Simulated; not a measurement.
# O4AsB, PBE: a self-consistent calculation at fixed positions

Program: an electronic-structure code (development build), plane waves with its own PAW datasets. The cell matches entry 1534965 of the Crystallography Open Database, at 1.045 times its volume per atom.

## Input

Lengths are in Å, energies in eV and positions fractional. Keys for the starting density, mixing and convergence are left out.

```yaml
crystal:
  lattice:
    - [0.0, 4.532159, 0.0]
    - [4.532159, 0.0, 0.0]
    - [2.266079, 2.266079, -3.457596]
  atoms:
    - { symbol: O, position: [0.40589, 0.29022, 0.73524] }
    - { symbol: O, position: [0.70978, 0.14113, 0.26476] }
    - { symbol: O, position: [0.85887, 0.97454, 0.73524] }
    - { symbol: O, position: [0.02546, 0.59411, 0.26476] }
    - { symbol: As, position: [0.0, 0.0, 0.0] }
    - { symbol: B, position: [0.75, 0.25, 0.5] }
kpoints:
  mp_grid: { grid: [5, 5, 5], shift: [0.0, 0.0, 0.0] }
magnetization:
  spin_polarized: false
scf:
  occupations: { method: fermi_dirac, width: 0.0163 }
  lower_state_search: "off"
hamiltonian:
  pseudopotentials: { kind: paw }
  xc: pbe
basis:
  ecutwfc: 420
```

## Result

- Free energy: -7281.9029 eV per cell, -1213.6505 eV per atom (its zero depends on the PAW datasets)
- Energy extrapolated to zero smearing: -7281.9029 eV per cell
- Valence electrons: 42
- k-points at the start of the run: 21
- Spin: not polarised

Electrons near each atom are the smooth valence density's integral over a sphere (radii in Å: O 0.95, As 1.40, B 1.15). The spheres may overlap, only waves up to 11 Å⁻¹ are summed, and the values aren't ionic charges.

| Atom | Electrons |
|---|---|
| O 1 | 5.89 |
| O 2 | 5.89 |
| O 3 | 5.89 |
| O 4 | 5.89 |
| As 5 | 16.58 |
| B 6 | 4.72 |

Long-wave Fourier components of the smooth valence density, as its integral over the cell times exp(-iG·r), in electrons:

| h k l | d, Å | Re | Im |
|---|---|---|---|
| 0 1 1 | 3.791 | 13.7 | 6.65 |
| 1 0 1 | 3.791 | 13.7 | -6.65 |
| 0 1 0 | 3.791 | 13.7 | -6.65 |
| 1 0 0 | 3.791 | 13.7 | 6.65 |
| 0 0 1 | 3.458 | 7.43 | 0.00 |
| 1 -1 0 | 3.205 | 7.41 | 0.00 |
| 1 1 1 | 3.205 | 7.41 | 0.00 |
| 1 1 2 | 2.350 | 9.06 | -12.2 |
| 1 -1 1 | 2.350 | 9.06 | 12.2 |
| 1 -1 -1 | 2.350 | 9.06 | -12.2 |
| 1 1 0 | 2.350 | 9.06 | 12.2 |
| 0 2 1 | 2.266 | -0.90 | 0.00 |
| 2 0 1 | 2.266 | -0.90 | 0.00 |
| 0 1 2 | 2.055 | 5.31 | 2.22 |

This state isn't known to be the ground state.
